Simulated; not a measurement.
# K2S4Lu2, a composed functional: a self-consistent calculation at fixed positions

Program: an electronic-structure code (development build), plane waves with its own PAW datasets. The cell is a known structure type with other elements put in, then strained and with its atoms displaced. It was generated, and needn't be a real material.

## Input

Lengths are in Å, energies in eV and positions fractional. Keys for the starting density, mixing and convergence are left out.

```yaml
crystal:
  lattice:
    - [3.423047, -0.038869, 0.004538]
    - [-1.745185, 2.975387, -0.027181]
    - [0.02222, -0.140857, 16.569843]
  atoms:
    - { symbol: K, position: [0.02736, 0.024157, 0.993078] }
    - { symbol: K, position: [0.975808, 0.977362, 0.509179] }
    - { symbol: S, position: [0.355148, 0.673078, 0.153205] }
    - { symbol: S, position: [0.687631, 0.339276, 0.648784] }
    - { symbol: S, position: [0.376372, 0.68233, 0.353107] }
    - { symbol: S, position: [0.738339, 0.369861, 0.842069] }
    - { symbol: Lu, position: [0.017507, 0.058125, 0.252583] }
    - { symbol: Lu, position: [0.048326, 0.038929, 0.753566] }
kpoints:
  mp_grid: { grid: [6, 6, 1], shift: [0.5, 0.0, 0.5] }
magnetization:
  spin_polarized: false
scf:
  occupations: { method: fermi_dirac }
  lower_state_search: "off"
hamiltonian:
  pseudopotentials: { kind: paw }
  xc: { exchange: r2scan, correlation: pbe }
basis:
  ecutwfc: 500
```

## Result

- Free energy: -36204.8508 eV per cell, -4525.6063 eV per atom (its zero depends on the PAW datasets)
- Energy extrapolated to zero smearing: -36204.8495 eV per cell
- Valence electrons: 92
- k-points at the start of the run: 18
- Spin: not polarised

Electrons near each atom are the smooth valence density's integral over a sphere (radii in Å: K 1.40, S 1.32, Lu 1.40). The spheres may overlap, only waves up to 11 Å⁻¹ are summed, and the values aren't ionic charges.

| Atom | Electrons |
|---|---|
| K 1 | 7.86 |
| K 2 | 7.89 |
| S 3 | 5.58 |
| S 4 | 5.56 |
| S 5 | 5.57 |
| S 6 | 5.72 |
| Lu 7 | 23.19 |
| Lu 8 | 23.27 |

Long-wave Fourier components of the smooth valence density, as its integral over the cell times exp(-iG·r), in electrons:

| h k l | d, Å | Re | Im |
|---|---|---|---|
| 0 0 1 | 16.568 | -0.34 | 0.99 |
| 0 0 2 | 8.284 | -38.1 | 1.44 |
| 0 0 3 | 5.523 | -0.75 | 1.56 |
| 0 0 4 | 4.142 | 39.2 | -3.62 |
| 0 0 5 | 3.314 | 2.15 | 2.74 |
| 1 -1 0 | 2.991 | 38.5 | 4.10 |
| 0 1 0 | 2.955 | 36.9 | -9.74 |
| 1 -1 1 | 2.949 | 12.7 | -0.28 |
| 1 -1 -1 | 2.938 | -12.8 | -0.02 |
| 1 0 0 | 2.933 | 38.3 | -5.91 |
| 0 1 -1 | 2.918 | -5.38 | -1.64 |
| 0 1 1 | 2.901 | 5.11 | -0.91 |
| 1 0 -1 | 2.891 | 4.78 | -3.37 |
| 1 0 1 | 2.885 | -3.24 | -0.09 |

This state isn't known to be the ground state.
